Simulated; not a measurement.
# Cu2F4, PBEsol +U: a self-consistent calculation at fixed positions

Program: an electronic-structure code (development build), plane waves with its own PAW datasets. The cell matches entry 9009094 of the Crystallography Open Database, at 0.988 times its volume per atom.

## Input

Lengths are in Å, energies in eV and positions fractional. Keys for the starting density, mixing and convergence are left out.

```yaml
crystal:
  lattice:
    - [4.57153982, 0.0, 0.0]
    - [0.0, 4.52174091, 0.0]
    - [-0.3840691, 0.0, 3.28426791]
  atoms:
    - { symbol: Cu, position: [0.0, 0.0, 0.0], spin: 1.0 }
    - { symbol: Cu, position: [0.5, 0.5, 0.5], spin: -1.0 }
    - { symbol: F, position: [0.3, 0.3, 0.044], spin: 0.0 }
    - { symbol: F, position: [0.2, 0.8, 0.456], spin: 0.0 }
    - { symbol: F, position: [0.7, 0.7, 0.956], spin: 0.0 }
    - { symbol: F, position: [0.8, 0.2, 0.544], spin: 0.0 }
kpoints:
  mp_grid: { grid: [4, 4, 6], shift: [0.5, 0.5, 0.5] }
magnetization:
  spin_polarized: true
scf:
  occupations: { method: methfessel_paxton, width: 0.0458 }
  lower_state_search: "off"
hamiltonian:
  pseudopotentials: { kind: paw }
  xc: pbesol
  hubbard:
    projectors: all-electron-ortho-atomic
    sites: [{ species: Cu, l: d, u_eff: 6.03 }]
basis:
  ecutwfc: 420
```

## Result

- Free energy: -16375.3101 eV per cell, -2729.2183 eV per atom (its zero depends on the PAW datasets)
- Energy extrapolated to zero smearing: -16375.3101 eV per cell
- Valence electrons: 66
- k-points at the start of the run: 48
- Spin: collinear
- Total spin moment of the cell: about 0.0 μB

Electrons near each atom are the smooth valence density's integral over a sphere (radii in Å: Cu 1.40, F 0.96). The spheres may overlap, only waves up to 11 Å⁻¹ are summed, and the values aren't ionic charges. The spin moments are the program's own, from other spheres that don't overlap.

| Atom | Electrons | Spin moment, μB |
|---|---|---|
| Cu 1 | 18.93 | 0.77 |
| Cu 2 | 18.93 | -0.77 |
| F 3 | 6.72 | 0.00 |
| F 4 | 6.72 | 0.00 |
| F 5 | 6.72 | 0.00 |
| F 6 | 6.72 | 0.00 |

Long-wave Fourier components of the smooth valence density, as its integral over the cell times exp(-iG·r), in electrons:

| h k l | d, Å | Re | Im |
|---|---|---|---|
| 1 1 0 | 3.204 | 31.6 | 0.00 |
| 1 -1 0 | 3.204 | 31.6 | 0.00 |
| 1 0 -1 | 2.821 | 27.1 | 0.00 |
| 0 1 1 | 2.657 | 21.1 | 0.00 |
| 0 1 -1 | 2.657 | 21.1 | 0.00 |
| 1 0 1 | 2.526 | 15.6 | 0.00 |
| 1 1 -1 | 2.394 | -17.8 | 0.00 |
| 1 -1 -1 | 2.394 | 17.8 | 0.00 |
| 2 0 0 | 2.270 | 10.3 | 0.00 |
| 0 2 0 | 2.261 | 10.3 | 0.00 |
| 1 1 1 | 2.205 | -13.9 | 0.00 |
| 1 -1 1 | 2.205 | 13.9 | 0.00 |
| 2 1 0 | 2.029 | 9.09 | 0.00 |
| 2 -1 0 | 2.029 | -9.09 | 0.00 |

This state isn't known to be the ground state.
